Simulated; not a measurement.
# Tb4I4Ga4, a composed functional: a self-consistent calculation at fixed positions

Program: an electronic-structure code (development build), plane waves with its own PAW datasets. The cell is a known structure type with other elements put in, then strained and with its atoms displaced. It was generated, and needn't be a real material.

## Input

Lengths are in Å, energies in eV and positions fractional. Keys for the starting density, mixing and convergence are left out.

```yaml
crystal:
  lattice:
    - [7.650404, 0.006814, 0.042437]
    - [0.004352, 4.900665, 0.032209]
    - [0.04696, 0.0558, 8.526967]
  atoms:
    - { symbol: Tb, position: [0.992072, 0.199438, 0.653275] }
    - { symbol: Tb, position: [0.526074, 0.720885, 0.188675] }
    - { symbol: Tb, position: [0.460079, 0.266522, 0.825284] }
    - { symbol: Tb, position: [0.019728, 0.724921, 0.289529] }
    - { symbol: I, position: [0.207093, 0.240746, 0.125505] }
    - { symbol: I, position: [0.292828, 0.7917, 0.572666] }
    - { symbol: I, position: [0.71341, 0.218955, 0.371995] }
    - { symbol: I, position: [0.779662, 0.745452, 0.919218] }
    - { symbol: Ga, position: [0.329169, 0.247166, 0.424709] }
    - { symbol: Ga, position: [0.206643, 0.747627, 0.886176] }
    - { symbol: Ga, position: [0.826506, 0.23727, 0.071934] }
    - { symbol: Ga, position: [0.671139, 0.816355, 0.569187] }
kpoints:
  mp_grid: { grid: [3, 4, 2], shift: [0.0, 0.0, 0.0] }
magnetization:
  spin_polarized: false
scf:
  occupations: { method: fermi_dirac }
  lower_state_search: standard
hamiltonian:
  pseudopotentials: { kind: paw }
  xc: { exchange: r2scan, correlation: pbesol }
basis:
  ecutwfc: 500
```

## Result

- Free energy: -85183.1991 eV per cell, -7098.5999 eV per atom (its zero depends on the PAW datasets)
- Energy extrapolated to zero smearing: -85182.8392 eV per cell
- Valence electrons: 196
- k-points at the start of the run: 14
- Spin: not polarised

Electrons near each atom are the smooth valence density's integral over a sphere (radii in Å: Tb 1.40, I 1.40, Ga 1.40). The spheres may overlap, only waves up to 11 Å⁻¹ are summed, and the values aren't ionic charges.

| Atom | Electrons |
|---|---|
| Tb 1 | 16.75 |
| Tb 2 | 16.80 |
| Tb 3 | 16.74 |
| Tb 4 | 16.79 |
| I 5 | 15.19 |
| I 6 | 15.22 |
| I 7 | 15.22 |
| I 8 | 15.17 |
| Ga 9 | 12.11 |
| Ga 10 | 11.95 |
| Ga 11 | 12.05 |
| Ga 12 | 12.00 |

Long-wave Fourier components of the smooth valence density, as its integral over the cell times exp(-iG·r), in electrons:

| h k l | d, Å | Re | Im |
|---|---|---|---|
| 0 0 1 | 8.526 | -1.67 | -8.81 |
| 1 0 0 | 7.650 | -2.70 | -3.25 |
| 1 0 1 | 5.726 | 7.40 | 2.85 |
| 1 0 -1 | 5.663 | -4.22 | 7.35 |
| 0 1 0 | 4.900 | 10.0 | -0.67 |
| 0 1 1 | 4.273 | -11.4 | 9.32 |
| 0 0 2 | 4.263 | -0.82 | -1.43 |
| 0 1 -1 | 4.225 | -11.7 | -5.24 |
| 1 1 0 | 4.130 | 0.64 | 0.50 |
| 1 -1 0 | 4.123 | 5.65 | 5.85 |
| 2 0 0 | 3.825 | -17.1 | 2.11 |
| 1 1 1 | 3.742 | -4.92 | 4.37 |
| 1 0 2 | 3.741 | -7.95 | -5.00 |
| 1 -1 -1 | 3.719 | 10.3 | -8.39 |

This state isn't known to be the ground state.
